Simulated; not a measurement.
# Nb6Pb2, a composed functional: a self-consistent calculation at fixed positions

Program: an electronic-structure code (development build), plane waves with its own PAW datasets. The cell is a known structure type with other elements put in, at an estimated volume. It was generated, and needn't be a real material.

## Input

Lengths are in Å, energies in eV and positions fractional. Keys for the starting density, mixing and convergence are left out.

```yaml
crystal:
  lattice:
    - [5.413049, 0.0, 0.0]
    - [0.0, 5.413049, 0.0]
    - [0.0, 0.0, 5.413049]
  atoms:
    - { symbol: Nb, position: [0.25, 0.0, 0.5] }
    - { symbol: Nb, position: [0.5, 0.75, 0.0] }
    - { symbol: Nb, position: [0.75, 0.0, 0.5] }
    - { symbol: Nb, position: [0.5, 0.25, 0.0] }
    - { symbol: Nb, position: [0.0, 0.5, 0.75] }
    - { symbol: Nb, position: [0.0, 0.5, 0.25] }
    - { symbol: Pb, position: [0.0, 0.0, 0.0] }
    - { symbol: Pb, position: [0.5, 0.5, 0.5] }
kpoints:
  mp_grid: { grid: [4, 4, 4], shift: [0.5, 0.5, 0.5] }
magnetization:
  spin_polarized: false
scf:
  occupations: { method: methfessel_paxton, width: 0.1237 }
  lower_state_search: "off"
hamiltonian:
  pseudopotentials: { kind: paw }
  xc: { exchange: rpbe, correlation: lyp }
basis:
  ecutwfc: 420
```

## Result

- Free energy: -51153.6993 eV per cell, -6394.2124 eV per atom (its zero depends on the PAW datasets)
- Energy extrapolated to zero smearing: -51153.6940 eV per cell
- Valence electrons: 106
- k-points at the start of the run: 4
- Spin: not polarised

Electrons near each atom are the smooth valence density's integral over a sphere (radii in Å: Nb 1.40, Pb 1.40). The spheres may overlap, only waves up to 11 Å⁻¹ are summed, and the values aren't ionic charges.

| Atom | Electrons |
|---|---|
| Nb 1 | 11.37 |
| Nb 2 | 11.37 |
| Nb 3 | 11.37 |
| Nb 4 | 11.37 |
| Nb 5 | 11.37 |
| Nb 6 | 11.37 |
| Pb 7 | 12.37 |
| Pb 8 | 12.37 |

Long-wave Fourier components of the smooth valence density, as its integral over the cell times exp(-iG·r), in electrons:

| h k l | d, Å | Re | Im |
|---|---|---|---|
| 0 1 1 | 3.828 | 1.45 | 0.00 |
| 0 1 -1 | 3.828 | 1.45 | 0.00 |
| 1 0 1 | 3.828 | 1.45 | 0.00 |
| 1 0 -1 | 3.828 | 1.45 | 0.00 |
| 1 1 0 | 3.828 | 1.45 | 0.00 |
| 1 -1 0 | 3.828 | 1.45 | 0.00 |
| 0 0 2 | 2.707 | 25.5 | 0.00 |
| 0 2 0 | 2.707 | 25.5 | 0.00 |
| 2 0 0 | 2.707 | 25.5 | 0.00 |
| 0 1 2 | 2.421 | 20.4 | 0.00 |
| 0 1 -2 | 2.421 | 20.4 | 0.00 |
| 0 2 1 | 2.421 | -20.4 | 0.00 |
| 0 2 -1 | 2.421 | -20.4 | 0.00 |
| 1 0 2 | 2.421 | -20.4 | 0.00 |

This state isn't known to be the ground state.
